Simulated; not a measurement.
# Sb2Te4Sn, a composed functional: a self-consistent calculation at fixed positions

Program: an electronic-structure code (development build), plane waves with its own PAW datasets. The cell is a known structure type with other elements put in, at an estimated volume, with no exact symmetry. It was generated, and needn't be a real material.

## Input

Lengths are in Å, energies in eV and positions fractional. Keys for the starting density, mixing and convergence are left out.

```yaml
crystal:
  lattice:
    - [4.25785723, 0.14480251, 0.03952765]
    - [-2.00352572, 3.77831582, -0.04469942]
    - [-1.9596494, 1.11831048, 14.07908421]
  atoms:
    - { symbol: Sb, position: [0.465773, 0.662261, 0.290645] }
    - { symbol: Sb, position: [0.581051, 0.417924, 0.70588] }
    - { symbol: Te, position: [0.131411, 0.839534, 0.448832] }
    - { symbol: Te, position: [0.789499, 0.124327, 0.562249] }
    - { symbol: Sn, position: [0.02681, 0.013217, 0.00074] }
    - { symbol: Te, position: [0.264513, 0.667089, 0.852167] }
    - { symbol: Te, position: [0.742207, 0.283727, 0.140437] }
kpoints:
  mp_grid: { grid: [5, 5, 2], shift: [0.0, 0.0, 0.5] }
magnetization:
  spin_polarized: false
scf:
  occupations: { method: cold, width: 0.0825 }
  lower_state_search: "off"
hamiltonian:
  pseudopotentials: { kind: paw }
  xc: { exchange: r2scan, correlation: pbe }
basis:
  ecutwfc: 500
```

## Result

- Free energy: -47011.9663 eV per cell, -6715.9952 eV per atom (its zero depends on the PAW datasets)
- Energy extrapolated to zero smearing: -47011.9654 eV per cell
- Valence electrons: 108
- k-points at the start of the run: 25
- Spin: not polarised

Electrons near each atom are the smooth valence density's integral over a sphere (radii in Å: Sb 1.40, Te 1.40, Sn 1.40). The spheres may overlap, only waves up to 11 Å⁻¹ are summed, and the values aren't ionic charges.

| Atom | Electrons |
|---|---|
| Sb 1 | 12.80 |
| Sb 2 | 12.84 |
| Te 3 | 14.02 |
| Te 4 | 14.05 |
| Sn 5 | 11.97 |
| Te 6 | 14.01 |
| Te 7 | 14.02 |

Long-wave Fourier components of the smooth valence density, as its integral over the cell times exp(-iG·r), in electrons:

| h k l | d, Å | Re | Im |
|---|---|---|---|
| 0 0 1 | 14.104 | -4.01 | 1.31 |
| 0 0 2 | 7.052 | 4.12 | -2.39 |
| 0 0 3 | 4.702 | -7.26 | 0.04 |
| 0 1 0 | 3.833 | 1.00 | 3.27 |
| 1 0 0 | 3.817 | -1.03 | 3.84 |
| 0 1 1 | 3.773 | -1.08 | -9.35 |
| 1 0 -1 | 3.761 | 0.06 | -3.49 |
| 0 1 -1 | 3.629 | -7.40 | 0.49 |
| 1 0 1 | 3.612 | 7.39 | -4.75 |
| 1 -1 -1 | 3.599 | -0.75 | 0.84 |
| 1 -1 0 | 3.581 | -9.60 | 2.38 |
| 0 0 4 | 3.526 | 2.80 | -1.91 |
| 0 1 2 | 3.482 | -3.63 | -5.53 |
| 1 0 -2 | 3.476 | -3.26 | -3.58 |

This state isn't known to be the ground state.
